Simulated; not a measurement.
# LuCo2O4, PBE: a self-consistent calculation at fixed positions

Program: an electronic-structure code (development build), plane waves with its own PAW datasets. The cell is a known structure type with other elements put in, then strained and with its atoms displaced. It was generated, and needn't be a real material.

## Input

Lengths are in Å, energies in eV and positions fractional. Keys for the starting density, mixing and convergence are left out.

```yaml
crystal:
  lattice:
    - [3.43182, -0.001525, 0.039556]
    - [-1.717231, 3.067034, -0.034822]
    - [0.097761, -2.086722, 8.424868]
  atoms:
    - { symbol: Lu, position: [0.014666, 0.019723, 0.005491] }
    - { symbol: Co, position: [0.216626, 0.43089, 0.637786] }
    - { symbol: Co, position: [0.770762, 0.528907, 0.347455] }
    - { symbol: O, position: [0.090288, 0.227599, 0.393993] }
    - { symbol: O, position: [0.888236, 0.761351, 0.61625] }
    - { symbol: O, position: [0.299461, 0.582713, 0.885588] }
    - { symbol: O, position: [0.709575, 0.418046, 0.133698] }
kpoints:
  mp_grid: { grid: [6, 6, 2], shift: [0.0, 0.5, 0.5] }
magnetization:
  spin_polarized: false
scf:
  occupations: { method: fermi_dirac }
  lower_state_search: "off"
hamiltonian:
  pseudopotentials: { kind: paw }
  xc: pbe
basis:
  ecutwfc: 420
```

## Result

- Free energy: -27255.4782 eV per cell, -3893.6397 eV per atom (its zero depends on the PAW datasets)
- Energy extrapolated to zero smearing: -27255.3567 eV per cell
- Valence electrons: 83
- k-points at the start of the run: 36
- Spin: not polarised

Electrons near each atom are the smooth valence density's integral over a sphere (radii in Å: Lu 1.40, Co 1.39, O 0.95). The spheres may overlap, only waves up to 11 Å⁻¹ are summed, and the values aren't ionic charges.

| Atom | Electrons |
|---|---|
| Lu 1 | 23.04 |
| Co 2 | 16.64 |
| Co 3 | 16.92 |
| O 4 | 5.57 |
| O 5 | 5.56 |
| O 6 | 5.70 |
| O 7 | 5.75 |

Long-wave Fourier components of the smooth valence density, as its integral over the cell times exp(-iG·r), in electrons:

| h k l | d, Å | Re | Im |
|---|---|---|---|
| 0 0 1 | 8.413 | 3.04 | -1.92 |
| 0 0 2 | 4.206 | 14.9 | -2.16 |
| 0 1 -1 | 3.047 | 28.4 | -0.67 |
| 1 0 0 | 2.978 | 25.8 | -0.86 |
| 0 1 0 | 2.973 | -13.4 | -5.04 |
| 1 -1 0 | 2.966 | 24.3 | 0.48 |
| 1 -1 1 | 2.931 | -12.4 | 1.51 |
| 1 0 -1 | 2.903 | -14.6 | -1.29 |
| 0 0 3 | 2.804 | 36.8 | 2.02 |
| 0 1 -2 | 2.769 | 25.2 | -0.75 |
| 1 0 1 | 2.721 | 27.8 | -1.32 |
| 1 -1 -1 | 2.680 | 28.6 | -1.49 |
| 0 1 1 | 2.609 | 20.7 | 1.26 |
| 1 -1 2 | 2.604 | 24.4 | 0.88 |

This state isn't known to be the ground state.
